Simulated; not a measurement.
# PtSbMn, a composed functional: a self-consistent calculation at fixed positions

Program: an electronic-structure code (development build), plane waves with its own PAW datasets. The cell matches entry 1538786 of the Crystallography Open Database, at 1.022 times its volume per atom.

## Input

Lengths are in Å, energies in eV and positions fractional. Keys for the starting density, mixing and convergence are left out.

```yaml
crystal:
  lattice:
    - [0.0, 3.123044, 3.123044]
    - [3.123044, 0.0, 3.123044]
    - [3.123044, 3.123044, 0.0]
  atoms:
    - { symbol: Pt, position: [0.25, 0.25, 0.25] }
    - { symbol: Sb, position: [0.0, 0.0, 0.0] }
    - { symbol: Mn, position: [0.5, 0.5, 0.5] }
kpoints:
  mp_grid: { grid: [5, 5, 5], shift: [0.0, 0.0, 0.0] }
magnetization:
  spin_polarized: false
scf:
  occupations: { method: fermi_dirac, width: 0.0843 }
  lower_state_search: "off"
hamiltonian:
  pseudopotentials: { kind: paw }
  xc: { exchange: { slater: 0.89, rpbe: 0.11 }, correlation: lyp }
basis:
  ecutwfc: 420
```

## Result

- Free energy: -22302.7753 eV per cell, -7434.2584 eV per atom (its zero depends on the PAW datasets)
- Energy extrapolated to zero smearing: -22302.6547 eV per cell
- Valence electrons: 48
- k-points at the start of the run: 10
- Spin: not polarised

Electrons near each atom are the smooth valence density's integral over a sphere (radii in Å: Pt 1.40, Sb 1.40, Mn 1.40). The spheres may overlap, only waves up to 11 Å⁻¹ are summed, and the values aren't ionic charges.

| Atom | Electrons |
|---|---|
| Pt 1 | 17.09 |
| Sb 2 | 13.16 |
| Mn 3 | 14.23 |

Long-wave Fourier components of the smooth valence density, as its integral over the cell times exp(-iG·r), in electrons:

| h k l | d, Å | Re | Im |
|---|---|---|---|
| 0 0 1 | 3.606 | -1.35 | -12.5 |
| 0 1 0 | 3.606 | -1.35 | -12.5 |
| 1 0 0 | 3.606 | -1.35 | -12.5 |
| 1 1 1 | 3.606 | -1.35 | 12.5 |
| 0 1 1 | 3.123 | 8.52 | 0.00 |
| 1 0 1 | 3.123 | 8.52 | 0.00 |
| 1 1 0 | 3.123 | 8.52 | 0.00 |
| 0 1 -1 | 2.208 | 22.2 | 0.00 |
| 1 0 -1 | 2.208 | 22.2 | 0.00 |
| 1 1 2 | 2.208 | 22.2 | 0.00 |
| 1 2 1 | 2.208 | 22.2 | 0.00 |
| 1 -1 0 | 2.208 | 22.2 | 0.00 |
| 2 1 1 | 2.208 | 22.2 | 0.00 |
| 0 1 2 | 1.883 | -1.63 | 5.57 |

This state isn't known to be the ground state.
